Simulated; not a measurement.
# SnTl2Cl6, r2SCAN: a self-consistent calculation at fixed positions

Program: an electronic-structure code (development build), plane waves with its own PAW datasets. The cell is a crystal's, with a point defect. It was generated, and needn't be a real material.

## Input

Lengths are in Å, energies in eV and positions fractional. Keys for the starting density, mixing and convergence are left out.

```yaml
crystal:
  lattice:
    - [-0.131399, 5.019449, 4.994529]
    - [4.958831, -0.063508, 4.926638]
    - [4.869433, 4.86216, 0.025889]
  atoms:
    - { symbol: Sn, position: [0.009037, 0.992718, 0.004392] }
    - { symbol: Tl, position: [0.244911, 0.253719, 0.244803] }
    - { symbol: Cl, position: [0.749957, 0.754262, 0.751134] }
    - { symbol: Tl, position: [0.743274, 0.246485, 0.249622] }
    - { symbol: Cl, position: [0.229575, 0.758951, 0.242247] }
    - { symbol: Cl, position: [0.241129, 0.760154, 0.760951] }
    - { symbol: Cl, position: [0.759799, 0.247093, 0.752381] }
    - { symbol: Cl, position: [0.235023, 0.251634, 0.753397] }
    - { symbol: Cl, position: [0.76168, 0.76234, 0.238279] }
kpoints:
  mp_grid: { grid: [3, 3, 3], shift: [0.0, 0.5, 0.5] }
magnetization:
  spin_polarized: false
scf:
  occupations: { method: fermi_dirac, width: 0.0113 }
  lower_state_search: "off"
hamiltonian:
  pseudopotentials: { kind: paw }
  xc: r2scan
basis:
  ecutwfc: 500
```

## Result

- Free energy: -35463.0883 eV per cell, -3940.3431 eV per atom (its zero depends on the PAW datasets)
- Energy extrapolated to zero smearing: -35463.0865 eV per cell
- Valence electrons: 82
- k-points at the start of the run: 14
- Spin: not polarised

Electrons near each atom are the smooth valence density's integral over a sphere (radii in Å: Sn 1.40, Tl 1.40, Cl 1.28). The spheres may overlap, only waves up to 11 Å⁻¹ are summed, and the values aren't ionic charges.

| Atom | Electrons |
|---|---|
| Sn 1 | 12.55 |
| Tl 2 | 11.08 |
| Cl 3 | 6.10 |
| Tl 4 | 11.20 |
| Cl 5 | 6.27 |
| Cl 6 | 6.25 |
| Cl 7 | 6.19 |
| Cl 8 | 6.22 |
| Cl 9 | 6.23 |

Long-wave Fourier components of the smooth valence density, as its integral over the cell times exp(-iG·r), in electrons:

| h k l | d, Å | Re | Im |
|---|---|---|---|
| 1 0 0 | 5.871 | 13.9 | -0.45 |
| 0 1 0 | 5.765 | 12.9 | -8.44 |
| 1 1 1 | 5.669 | 13.9 | -0.51 |
| 0 0 1 | 5.629 | 13.2 | -9.09 |
| 0 1 1 | 4.976 | 2.00 | 0.47 |
| 1 0 1 | 4.968 | 10.6 | -1.31 |
| 1 1 0 | 4.947 | 10.6 | 1.05 |
| 1 -1 0 | 3.596 | 9.17 | -0.98 |
| 2 1 1 | 3.539 | 16.8 | -0.21 |
| 1 0 -1 | 3.522 | 9.12 | -0.73 |
| 1 2 1 | 3.495 | 9.10 | 0.30 |
| 0 1 -1 | 3.473 | 16.4 | 1.22 |
| 1 1 2 | 3.441 | 8.99 | -0.46 |
| 2 0 1 | 3.050 | 6.21 | 5.66 |

This state isn't known to be the ground state.
